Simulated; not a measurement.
# O2H2Na2, a composed functional: a self-consistent calculation at fixed positions

Program: an electronic-structure code (development build), plane waves with its own PAW datasets. The cell is strained, with displaced atoms. It was generated, and needn't be a real material.

## Input

Lengths are in Å, energies in eV and positions fractional. Keys for the starting density, mixing and convergence are left out.

```yaml
crystal:
  lattice:
    - [3.310648, -0.001337, -0.000932]
    - [-0.001377, 3.407359, -0.000372]
    - [1.260797, -0.001128, 5.642725]
  atoms:
    - { symbol: O, position: [0.145843, 0.28292, 0.221716] }
    - { symbol: O, position: [0.859097, 0.780262, 0.749645] }
    - { symbol: H, position: [0.087719, 0.247306, 0.382985] }
    - { symbol: H, position: [0.905662, 0.749768, 0.629511] }
    - { symbol: Na, position: [0.298711, 0.250058, 0.834708] }
    - { symbol: Na, position: [0.658238, 0.790199, 0.185457] }
kpoints:
  mp_grid: { grid: [6, 5, 3], shift: [0.5, 0.0, 0.5] }
magnetization:
  spin_polarized: false
scf:
  occupations: { method: fermi_dirac }
  lower_state_search: "off"
hamiltonian:
  pseudopotentials: { kind: paw }
  xc: { exchange: r2scan, correlation: pbe }
basis:
  ecutwfc: 500
```

## Result

- Free energy: -4145.7752 eV per cell, -690.9625 eV per atom (its zero depends on the PAW datasets)
- Energy extrapolated to zero smearing: -4145.7752 eV per cell
- Valence electrons: 32
- k-points at the start of the run: 45
- Spin: not polarised

Electrons near each atom are the smooth valence density's integral over a sphere (radii in Å: O 0.95, H 0.66, Na 1.40). The spheres may overlap, only waves up to 11 Å⁻¹ are summed, and the values aren't ionic charges.

| Atom | Electrons |
|---|---|
| O 1 | 5.93 |
| O 2 | 6.17 |
| H 3 | 1.21 |
| H 4 | 2.17 |
| Na 5 | 8.45 |
| Na 6 | 8.39 |

Long-wave Fourier components of the smooth valence density, as its integral over the cell times exp(-iG·r), in electrons:

| h k l | d, Å | Re | Im |
|---|---|---|---|
| 0 0 1 | 5.643 | 7.20 | -0.27 |
| 0 1 0 | 3.407 | 1.69 | -0.15 |
| 1 0 0 | 3.231 | 1.18 | -0.81 |
| 1 0 1 | 3.111 | 0.31 | 0.14 |
| 0 1 -1 | 2.917 | -1.44 | -1.88 |
| 0 1 1 | 2.917 | 2.39 | -1.32 |
| 0 0 2 | 2.821 | -16.6 | -0.63 |
| 1 0 -1 | 2.573 | -5.56 | -3.26 |
| 1 0 2 | 2.400 | 6.60 | -0.94 |
| 1 -1 0 | 2.345 | 15.9 | 3.58 |
| 1 1 0 | 2.344 | -17.5 | 1.20 |
| 1 -1 1 | 2.299 | 14.9 | 3.41 |
| 1 1 1 | 2.297 | -13.4 | 0.98 |
| 0 1 -2 | 2.173 | -9.60 | -0.55 |

This state isn't known to be the ground state.
